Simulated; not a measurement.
# Pr2Co2O6, PBE: a self-consistent calculation at fixed positions

Program: an electronic-structure code (development build), plane waves with its own PAW datasets. The cell is a known structure type with other elements put in, at an estimated volume. It was generated, and needn't be a real material.

## Input

Lengths are in Å, energies in eV and positions fractional. Keys for the starting density, mixing and convergence are left out.

```yaml
crystal:
  lattice:
    - [2.76100574, 1.5940672, 4.42587923]
    - [-2.76100574, 1.5940672, 4.42587923]
    - [0.0, -3.18813339, 4.42587923]
  atoms:
    - { symbol: Pr, position: [0.25, 0.25, 0.25], spin: 2.0 }
    - { symbol: Pr, position: [0.75, 0.75, 0.75], spin: 2.0 }
    - { symbol: Co, position: [0.0, 0.0, 0.0], spin: 3.0 }
    - { symbol: Co, position: [0.5, 0.5, 0.5], spin: 3.0 }
    - { symbol: O, position: [0.6942, 0.8058, 0.25] }
    - { symbol: O, position: [0.25, 0.6942, 0.8058] }
    - { symbol: O, position: [0.8058, 0.25, 0.6942] }
    - { symbol: O, position: [0.3058, 0.1942, 0.75] }
    - { symbol: O, position: [0.75, 0.3058, 0.1942] }
    - { symbol: O, position: [0.1942, 0.75, 0.3058] }
kpoints:
  mp_grid: { grid: [4, 4, 4], shift: [0.0, 0.0, 0.0] }
magnetization:
  spin_polarized: true
scf:
  occupations: { method: gaussian, width: 0.0332 }
hamiltonian:
  pseudopotentials: { kind: paw }
  xc: pbe
basis:
  ecutwfc: 420
```

## Result

- Free energy: -27532.5540 eV per cell, -2753.2554 eV per atom (its zero depends on the PAW datasets)
- Energy extrapolated to zero smearing: -27532.5501 eV per cell
- Valence electrons: 96
- k-points at the start of the run: 36 (the crystal's symmetry wasn't imposed)
- Spin: collinear
- Total spin moment of the cell: about 1.6 μB

Electrons near each atom are the smooth valence density's integral over a sphere (radii in Å: Pr 1.40, Co 1.39, O 0.95). The spheres may overlap, only waves up to 11 Å⁻¹ are summed, and the values aren't ionic charges. The spin moments are the program's own, from other spheres that don't overlap.

| Atom | Electrons | Spin moment, μB |
|---|---|---|
| Pr 1 | 10.26 | 1.81 |
| Pr 2 | 10.26 | 1.81 |
| Co 3 | 17.43 | -0.95 |
| Co 4 | 17.43 | -0.95 |
| O 5 | 5.65 | -0.04 |
| O 6 | 5.65 | -0.04 |
| O 7 | 5.65 | -0.05 |
| O 8 | 5.65 | -0.04 |
| O 9 | 5.65 | -0.04 |
| O 10 | 5.65 | -0.05 |

Long-wave Fourier components of the smooth valence density, as the integral over the cell of the density times exp(-iG·r), in electrons:

| h k l | d, Å | Re | Im |
|---|---|---|---|
| 0 1 1 | 3.880 | 21.6 | 0.00 |
| 1 0 1 | 3.880 | 21.6 | 0.00 |
| 1 1 0 | 3.880 | 21.6 | 0.00 |
| 1 -1 0 | 2.761 | 24.3 | 0.00 |
| 0 1 -1 | 2.761 | 24.3 | 0.00 |
| 1 0 -1 | 2.761 | 24.3 | 0.00 |
| 1 2 1 | 2.727 | 26.0 | 0.00 |
| 2 1 1 | 2.727 | 26.0 | 0.00 |
| 1 1 2 | 2.727 | 26.0 | 0.00 |
| 0 2 1 | 2.343 | 9.81 | 0.00 |
| 2 0 1 | 2.343 | -9.82 | 0.00 |
| 1 2 0 | 2.343 | -9.81 | 0.00 |
| 2 1 0 | 2.343 | 9.80 | 0.00 |
| 1 0 2 | 2.343 | 9.82 | 0.00 |

A later search on this cell and these settings reached a state 1.5 meV per atom lower, so the state above isn't the ground state. An open f shell has many self-consistent states, and a run often ends in a higher one.
